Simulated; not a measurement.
# In8Ni2Yb2, r2SCAN +U: a self-consistent calculation at fixed positions

Program: an electronic-structure code (development build), plane waves with its own PAW datasets. The cell is a known structure type with other elements put in, then strained and with its atoms displaced. It was generated, and needn't be a real material.

## Input

Lengths are in Å, energies in eV and positions fractional. Keys for the starting density, mixing and convergence are left out.

```yaml
crystal:
  lattice:
    - [4.342056, -0.001552, 0.032912]
    - [2.173917, -8.121956, 0.048372]
    - [-0.05565, 0.028989, -7.391782]
  atoms:
    - { symbol: In, position: [0.495168, 0.004939, 0.000452] }
    - { symbol: In, position: [0.499889, 0.004177, 0.503191] }
    - { symbol: Ni, position: [0.764569, 0.449088, 0.750588] }
    - { symbol: Ni, position: [0.216155, 0.542203, 0.25014] }
    - { symbol: In, position: [0.323655, 0.361827, 0.955354] }
    - { symbol: In, position: [0.675713, 0.640433, 0.45531] }
    - { symbol: In, position: [0.687722, 0.639934, 0.045504] }
    - { symbol: In, position: [0.307912, 0.36454, 0.552141] }
    - { symbol: Yb, position: [0.131062, 0.740536, 0.74995] }
    - { symbol: Yb, position: [0.872843, 0.262964, 0.253611] }
    - { symbol: In, position: [0.931538, 0.125773, 0.755932] }
    - { symbol: In, position: [0.051784, 0.870981, 0.249836] }
kpoints:
  mp_grid: { grid: [4, 3, 3], shift: [0.5, 0.0, 0.0] }
magnetization:
  spin_polarized: false
scf:
  occupations: { method: gaussian, width: 0.0753 }
hamiltonian:
  pseudopotentials: { kind: paw }
  xc: r2scan
  hubbard:
    projectors: atomic
    sites:
      - { species: Ni, l: d, u: 7.5, j: 0.79 }
      - { species: Yb, l: f, u: 4.47, j: 0.62 }
basis:
  ecutwfc: 500
```

## Result

- Free energy: -84196.4035 eV per cell, -7016.3670 eV per atom (its zero depends on the PAW datasets)
- Energy extrapolated to zero smearing: -84196.3928 eV per cell
- Valence electrons: 188
- k-points at the start of the run: 18
- Spin: not polarised

Electrons near each atom are the smooth valence density's integral over a sphere (radii in Å: In 1.40, Ni 1.38, Yb 1.40). The spheres may overlap, only waves up to 11 Å⁻¹ are summed, and the values aren't ionic charges.

| Atom | Electrons |
|---|---|
| In 1 | 11.52 |
| In 2 | 11.51 |
| Ni 3 | 17.79 |
| Ni 4 | 17.77 |
| In 5 | 11.58 |
| In 6 | 11.54 |
| In 7 | 11.55 |
| In 8 | 11.58 |
| Yb 9 | 22.09 |
| Yb 10 | 22.09 |
| In 11 | 11.54 |
| In 12 | 11.51 |

Eigenvalues of the Hubbard occupation matrices (for one spin):

- Ni 3 3d: 0.93 0.93 0.93 0.95 0.96
- Ni 4 3d: 0.92 0.93 0.93 0.95 0.96
- Yb 9 4f: 0.99 0.99 0.99 0.99 0.99 0.99 1.00
- Yb 10 4f: 0.99 0.99 0.99 0.99 0.99 0.99 1.00

Long-wave Fourier components of the smooth valence density, as its integral over the cell times exp(-iG·r), in electrons:

| h k l | d, Å | Re | Im |
|---|---|---|---|
| 0 1 0 | 8.121 | -26.7 | -1.06 |
| 0 0 1 | 7.391 | 0.13 | 0.66 |
| 0 1 -1 | 5.488 | 7.61 | -0.83 |
| 0 1 1 | 5.445 | -6.99 | 0.54 |
| 1 1 0 | 4.195 | 12.0 | 1.16 |
| 1 0 0 | 4.194 | 14.2 | 0.47 |
| 0 2 0 | 4.061 | -0.04 | 1.30 |
| 0 0 2 | 3.696 | -37.2 | 0.43 |
| 1 1 -1 | 3.675 | -0.61 | -2.81 |
| 1 0 -1 | 3.667 | 0.11 | 2.80 |
| 1 0 1 | 3.628 | -0.57 | -2.54 |
| 1 1 1 | 3.623 | 0.81 | 3.99 |
| 0 2 -1 | 3.571 | 4.03 | 0.01 |
| 0 2 1 | 3.547 | -3.64 | -0.70 |

This state isn't known to be the ground state.
